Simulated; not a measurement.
# Br8Ba4, a composed functional: a self-consistent calculation at fixed positions

Program: an electronic-structure code (development build), plane waves with its own PAW datasets. The cell is strained, with displaced atoms. It was generated, and needn't be a real material.

## Input

Lengths are in Å, energies in eV and positions fractional. Keys for the starting density, mixing and convergence are left out.

```yaml
crystal:
  lattice:
    - [8.213944, 0.13113, 0.004475]
    - [0.078526, 5.01567, 0.072967]
    - [0.005363, 0.146037, 9.920972]
  atoms:
    - { symbol: Br, position: [0.028641, 0.247765, 0.845579] }
    - { symbol: Br, position: [0.458779, 0.795967, 0.333749] }
    - { symbol: Br, position: [0.542452, 0.299891, 0.6884] }
    - { symbol: Br, position: [0.973968, 0.734616, 0.120553] }
    - { symbol: Ba, position: [0.216485, 0.16965, 0.130101] }
    - { symbol: Ba, position: [0.261584, 0.758854, 0.633309] }
    - { symbol: Ba, position: [0.737408, 0.278678, 0.37868] }
    - { symbol: Ba, position: [0.763967, 0.768373, 0.895481] }
    - { symbol: Br, position: [0.098816, 0.264314, 0.440534] }
    - { symbol: Br, position: [0.332289, 0.807257, 0.944654] }
    - { symbol: Br, position: [0.635794, 0.239894, 0.041103] }
    - { symbol: Br, position: [0.864318, 0.708971, 0.569724] }
kpoints:
  mp_grid: { grid: [3, 4, 2], shift: [0.0, 0.5, 0.5] }
magnetization:
  spin_polarized: false
scf:
  occupations: { method: fermi_dirac, width: 0.0728 }
  lower_state_search: "off"
hamiltonian:
  pseudopotentials: { kind: paw }
  xc:
    exchange: { pbe: { weight: 1.0, kappa: 1.12, mu: 0.2789 } }
    correlation: pbe
basis:
  ecutwfc: 420
```

## Result

- Free energy: -46640.7017 eV per cell, -3886.7251 eV per atom (its zero depends on the PAW datasets)
- Energy extrapolated to zero smearing: -46640.7017 eV per cell
- Valence electrons: 96
- k-points at the start of the run: 12
- Spin: not polarised

Electrons near each atom are the smooth valence density's integral over a sphere (radii in Å: Br 1.40, Ba 1.40). The spheres may overlap, only waves up to 11 Å⁻¹ are summed, and the values aren't ionic charges.

| Atom | Electrons |
|---|---|
| Br 1 | 6.14 |
| Br 2 | 6.12 |
| Br 3 | 6.12 |
| Br 4 | 6.22 |
| Ba 5 | 7.41 |
| Ba 6 | 7.31 |
| Ba 7 | 7.33 |
| Ba 8 | 7.40 |
| Br 9 | 6.18 |
| Br 10 | 6.22 |
| Br 11 | 6.18 |
| Br 12 | 6.16 |

Long-wave Fourier components of the smooth valence density, as its integral over the cell times exp(-iG·r), in electrons:

| h k l | d, Å | Re | Im |
|---|---|---|---|
| 0 0 1 | 9.918 | 3.95 | 1.73 |
| 1 0 0 | 8.211 | 3.47 | 0.47 |
| 1 0 1 | 6.326 | -0.37 | -0.98 |
| 1 0 -1 | 6.323 | 1.13 | -0.23 |
| 0 1 0 | 5.012 | 2.89 | 0.35 |
| 0 0 2 | 4.959 | 8.77 | 0.71 |
| 0 1 1 | 4.527 | -0.37 | -1.45 |
| 0 1 -1 | 4.422 | 12.2 | 4.07 |
| 1 1 0 | 4.340 | 0.88 | -6.53 |
| 1 0 2 | 4.246 | -4.87 | 1.38 |
| 1 0 -2 | 4.244 | 13.7 | 4.34 |
| 1 -1 0 | 4.219 | -4.23 | -5.43 |
| 2 0 0 | 4.105 | -6.47 | -1.90 |
| 1 1 1 | 4.013 | -7.88 | 3.97 |

This state isn't known to be the ground state.
